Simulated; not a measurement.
# O3LaV, LDA with spin-orbit coupling: a self-consistent calculation at fixed positions

Program: an electronic-structure code (development build), plane waves with its own PAW datasets. The cell is strained, with displaced atoms. It was generated, and needn't be a real material.

## Input

Lengths are in Å, energies in eV and positions fractional. Keys for the starting density, mixing and convergence are left out.

```yaml
crystal:
  lattice:
    - [3.980555, 0.010125, 0.013569]
    - [0.010125, 4.043082, 0.155672]
    - [0.013569, 0.155672, 3.981715]
  atoms:
    - { symbol: O, position: [0.504348, 0.514096, 0.998321] }
    - { symbol: O, position: [0.0101, 0.501286, 0.501515] }
    - { symbol: O, position: [0.497466, 0.010222, 0.495849] }
    - { symbol: La, position: [0.978447, 0.997993, 0.997917] }
    - { symbol: V, position: [0.53596, 0.504659, 0.508815], spin: 2, spin_axis: [0.713, -0.31056, -0.62864] }
kpoints:
  mp_grid: { grid: [5, 5, 5], shift: [0.0, 0.0, 0.5] }
magnetization:
  noncollinear: true
  spin_orbit: true
scf:
  occupations: { method: fermi_dirac, width: 0.0112 }
hamiltonian:
  pseudopotentials: { kind: paw_fr }
  xc: lda
basis:
  ecutwfc: 420
```

## Result

- Free energy: -10614.1953 eV per cell, -2122.8391 eV per atom (its zero depends on the PAW datasets)
- Energy extrapolated to zero smearing: -10614.1948 eV per cell
- Valence electrons: 42
- k-points at the start of the run: 125
- Spin: spinor wavefunctions
- Total spin moment of the cell: about (1.5, -0.1, -0.1) μB

Electrons near each atom are the smooth valence density's integral over a sphere (radii in Å: O 0.95, La 1.40, V 1.40). The spheres may overlap, only waves up to 11 Å⁻¹ are summed, and the values aren't ionic charges. The spin moments are the program's own, under a smooth weight round each atom that overlaps its neighbours', so an atom can show some of a neighbour's spin and they needn't add up to the total.

| Atom | Electrons | Spin moment (x, y, z), μB |
|---|---|---|
| O 1 | 5.65 | 0.13, -0.01, -0.01 |
| O 2 | 5.66 | 0.13, -0.01, -0.01 |
| O 3 | 5.63 | 0.14, -0.01, -0.01 |
| La 4 | 8.07 | 0.05, 0.00, 0.00 |
| V 5 | 13.03 | 1.15, -0.08, -0.04 |

Long-wave Fourier components of the smooth valence density, as its integral over the cell times exp(-iG·r), in electrons:

| h k l | d, Å | Re | Im |
|---|---|---|---|
| 0 1 0 | 4.034 | -9.02 | 0.53 |
| 1 0 0 | 3.981 | -8.89 | 2.74 |
| 0 0 1 | 3.973 | -9.03 | 0.59 |
| 0 1 1 | 2.947 | 7.61 | -0.15 |
| 1 1 0 | 2.840 | 6.94 | -1.46 |
| 1 -1 0 | 2.827 | 7.04 | -0.96 |
| 1 0 1 | 2.821 | 6.84 | -1.10 |
| 1 0 -1 | 2.803 | 7.00 | -0.56 |
| 0 1 -1 | 2.727 | 6.88 | 1.01 |
| 1 1 1 | 2.378 | 7.03 | 1.75 |
| 1 -1 -1 | 2.359 | 6.71 | 1.46 |
| 1 -1 1 | 2.251 | 6.28 | 2.32 |
| 1 1 -1 | 2.248 | 6.17 | 0.66 |
| 0 2 0 | 2.017 | 16.2 | -1.27 |

This state isn't known to be the ground state.
